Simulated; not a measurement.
# Cs4H4Pt, PBE: a self-consistent calculation at fixed positions

Program: an electronic-structure code (development build), plane waves with its own PAW datasets. The cell is a known structure type with other elements put in, at an estimated volume. It was generated, and needn't be a real material.

## Input

Lengths are in Å, energies in eV and positions fractional. Keys for the starting density, mixing and convergence are left out.

```yaml
crystal:
  lattice:
    - [0.0, 0.0, 5.663334]
    - [4.363507, -4.363507, 2.831667]
    - [4.363507, 4.363507, -2.831667]
  atoms:
    - { symbol: Cs, position: [0.211, 0.184, 0.606] }
    - { symbol: Cs, position: [0.395, 0.394, 0.184] }
    - { symbol: Cs, position: [0.789, 0.816, 0.394] }
    - { symbol: Cs, position: [0.605, 0.606, 0.816] }
    - { symbol: H, position: [0.292, 0.774, 0.358] }
    - { symbol: H, position: [0.066, 0.642, 0.774] }
    - { symbol: H, position: [0.708, 0.226, 0.642] }
    - { symbol: H, position: [0.934, 0.358, 0.226] }
    - { symbol: Pt, position: [0.0, 0.0, 0.0] }
kpoints:
  mp_grid: { grid: [4, 3, 3], shift: [0.0, 0.5, 0.5] }
magnetization:
  spin_polarized: false
scf:
  occupations: { method: fermi_dirac, width: 0.0165 }
  lower_state_search: "off"
hamiltonian:
  pseudopotentials: { kind: paw }
  xc: pbe
basis:
  ecutwfc: 420
```

## Result

- Free energy: -35267.0453 eV per cell, -3918.5606 eV per atom (its zero depends on the PAW datasets)
- Energy extrapolated to zero smearing: -35267.0431 eV per cell
- Valence electrons: 58
- k-points at the start of the run: 19
- Spin: not polarised

Electrons near each atom are the smooth valence density's integral over a sphere (radii in Å: Cs 1.40, H 0.66, Pt 1.40). The spheres may overlap, only waves up to 11 Å⁻¹ are summed, and the values aren't ionic charges.

| Atom | Electrons |
|---|---|
| Cs 1 | 6.72 |
| Cs 2 | 6.72 |
| Cs 3 | 6.72 |
| Cs 4 | 6.72 |
| H 5 | 0.60 |
| H 6 | 0.60 |
| H 7 | 0.60 |
| H 8 | 0.60 |
| Pt 9 | 16.64 |

Long-wave Fourier components of the smooth valence density, as its integral over the cell times exp(-iG·r), in electrons:

| h k l | d, Å | Re | Im |
|---|---|---|---|
| 0 0 1 | 6.171 | 9.97 | 0.00 |
| 0 1 0 | 6.171 | 9.97 | 0.00 |
| 1 0 0 | 4.751 | 9.92 | 0.00 |
| 1 0 -1 | 4.751 | 9.92 | 0.00 |
| 1 1 0 | 4.751 | 9.92 | 0.00 |
| 1 1 -1 | 4.751 | 9.92 | 0.00 |
| 0 1 1 | 4.364 | 7.26 | 0.00 |
| 0 1 -1 | 4.364 | 7.26 | 0.00 |
| 1 0 1 | 3.214 | 8.32 | 0.00 |
| 1 0 -2 | 3.214 | 21.9 | 0.00 |
| 1 1 1 | 3.214 | 21.9 | 0.00 |
| 1 1 -2 | 3.214 | 8.32 | 0.00 |
| 1 2 0 | 3.214 | 8.32 | 0.00 |
| 1 2 -1 | 3.214 | 21.9 | 0.00 |

This state isn't known to be the ground state.
